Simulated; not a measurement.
# KCd4P3, PBE: a self-consistent calculation at fixed positions

Program: an electronic-structure code (development build), plane waves with its own PAW datasets. The cell is strained, with displaced atoms. It was generated, and needn't be a real material.

## Input

Lengths are in Å, energies in eV and positions fractional. Keys for the starting density, mixing and convergence are left out.

```yaml
crystal:
  lattice:
    - [4.318264, -0.006914, 0.210545]
    - [-2.16512, 3.696865, -0.011179]
    - [-1.590747, 1.528934, 11.39519]
  atoms:
    - { symbol: K, position: [0.504759, 0.535889, 0.502696] }
    - { symbol: Cd, position: [0.095808, 0.906504, 0.266468] }
    - { symbol: Cd, position: [0.878862, 0.058347, 0.72428] }
    - { symbol: Cd, position: [0.322854, 0.685973, 0.906949] }
    - { symbol: Cd, position: [0.713475, 0.341534, 0.106849] }
    - { symbol: P, position: [0.230481, 0.747718, 0.709864] }
    - { symbol: P, position: [0.734084, 0.183908, 0.301587] }
    - { symbol: P, position: [0.982893, 0.042479, 0.009466] }
kpoints:
  mp_grid: { grid: [5, 5, 2], shift: [0.5, 0.5, 0.5] }
magnetization:
  spin_polarized: false
scf:
  occupations: { method: cold, width: 0.2976 }
  lower_state_search: "off"
hamiltonian:
  pseudopotentials: { kind: paw }
  xc: pbe
basis:
  ecutwfc: 420
```

## Result

- Free energy: -36822.7371 eV per cell, -4602.8421 eV per atom (its zero depends on the PAW datasets)
- Energy extrapolated to zero smearing: -36822.7371 eV per cell
- Valence electrons: 104
- k-points at the start of the run: 25
- Spin: not polarised

Electrons near each atom are the smooth valence density's integral over a sphere (radii in Å: K 1.40, Cd 1.40, P 1.39). The spheres may overlap, only waves up to 11 Å⁻¹ are summed, and the values aren't ionic charges.

| Atom | Electrons |
|---|---|
| K 1 | 7.86 |
| Cd 2 | 18.92 |
| Cd 3 | 18.92 |
| Cd 4 | 18.95 |
| Cd 5 | 18.99 |
| P 6 | 4.81 |
| P 7 | 4.83 |
| P 8 | 4.55 |

Long-wave Fourier components of the smooth valence density, as its integral over the cell times exp(-iG·r), in electrons:

| h k l | d, Å | Re | Im |
|---|---|---|---|
| 0 0 1 | 11.416 | 19.7 | -1.56 |
| 0 0 2 | 5.708 | -18.5 | -3.13 |
| 0 0 3 | 3.805 | 3.41 | 1.64 |
| 1 0 0 | 3.728 | 10.1 | 3.53 |
| 1 -1 0 | 3.689 | -5.17 | 2.85 |
| 1 -1 -1 | 3.683 | 19.5 | -1.77 |
| 0 1 0 | 3.649 | 10.3 | 5.00 |
| 0 1 1 | 3.646 | -13.7 | 1.73 |
| 1 0 1 | 3.547 | -0.09 | -3.44 |
| 1 0 -1 | 3.542 | -5.50 | 2.15 |
| 1 -1 1 | 3.359 | -56.9 | 1.50 |
| 1 -1 -2 | 3.346 | 7.84 | 4.64 |
| 0 1 -1 | 3.327 | -0.95 | -2.12 |
| 0 1 2 | 3.321 | -56.9 | 0.93 |

This state isn't known to be the ground state.
